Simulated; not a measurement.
# Cl8Pa2, PBE: a self-consistent calculation at fixed positions

Program: an electronic-structure code (development build), plane waves with its own PAW datasets. The cell matches entry 4031206 of the Crystallography Open Database, at 1.042 times its volume per atom.

## Input

Lengths are in Å, energies in eV and positions fractional. Keys for the starting density, mixing and convergence are left out.

```yaml
crystal:
  lattice:
    - [-4.246382, 4.246382, 3.792191]
    - [4.246382, -4.246382, 3.792191]
    - [4.246382, 4.246382, -3.792191]
  atoms:
    - { symbol: Cl, position: [0.352, 0.795, 0.557] }
    - { symbol: Cl, position: [0.795, 0.738, 0.443] }
    - { symbol: Cl, position: [0.738, 0.795, 0.943] }
    - { symbol: Cl, position: [0.795, 0.352, 0.057] }
    - { symbol: Cl, position: [0.648, 0.205, 0.443] }
    - { symbol: Cl, position: [0.205, 0.648, 0.943] }
    - { symbol: Cl, position: [0.262, 0.205, 0.057] }
    - { symbol: Cl, position: [0.205, 0.262, 0.557] }
    - { symbol: Pa, position: [0.125, 0.875, 0.25] }
    - { symbol: Pa, position: [0.875, 0.125, 0.75] }
kpoints:
  mp_grid: { grid: [3, 3, 3], shift: [0.0, 0.0, 0.0] }
magnetization:
  spin_polarized: false
scf:
  occupations: { method: cold, width: 0.021 }
  lower_state_search: "off"
hamiltonian:
  pseudopotentials: { kind: paw }
  xc: pbe
basis:
  ecutwfc: 420
```

## Result

- Free energy: -35949.7705 eV per cell, -3594.9771 eV per atom (its zero depends on the PAW datasets)
- Energy extrapolated to zero smearing: -35949.7708 eV per cell
- Valence electrons: 82
- k-points at the start of the run: 6
- Spin: not polarised

Electrons near each atom are the smooth valence density's integral over a sphere (radii in Å: Cl 1.28, Pa 1.40). The spheres may overlap, only waves up to 11 Å⁻¹ are summed, and the values aren't ionic charges.

| Atom | Electrons |
|---|---|
| Cl 1 | 6.23 |
| Cl 2 | 6.23 |
| Cl 3 | 6.23 |
| Cl 4 | 6.23 |
| Cl 5 | 6.23 |
| Cl 6 | 6.23 |
| Cl 7 | 6.23 |
| Cl 8 | 6.23 |
| Pa 9 | 9.58 |
| Pa 10 | 9.58 |

Long-wave Fourier components of the smooth valence density, as its integral over the cell times exp(-iG·r), in electrons:

| h k l | d, Å | Re | Im |
|---|---|---|---|
| 0 1 0 | 5.657 | 11.7 | 0.00 |
| 0 1 -1 | 5.657 | -11.7 | 0.00 |
| 1 0 0 | 5.657 | 11.7 | 0.00 |
| 1 0 -1 | 5.657 | 11.7 | 0.00 |
| 1 -1 1 | 4.246 | -19.4 | 0.00 |
| 1 -1 -1 | 4.246 | 19.4 | 0.00 |
| 0 1 1 | 3.396 | -0.91 | 0.00 |
| 0 1 -2 | 3.396 | 0.91 | 0.00 |
| 1 0 1 | 3.396 | 0.91 | 0.00 |
| 1 0 -2 | 3.396 | 0.91 | 0.00 |
| 1 -2 0 | 3.396 | 0.91 | 0.00 |
| 1 -2 1 | 3.396 | 0.91 | 0.00 |
| 2 -1 0 | 3.396 | 0.91 | 0.00 |
| 2 -1 -1 | 3.396 | -0.91 | 0.00 |

This state isn't known to be the ground state.
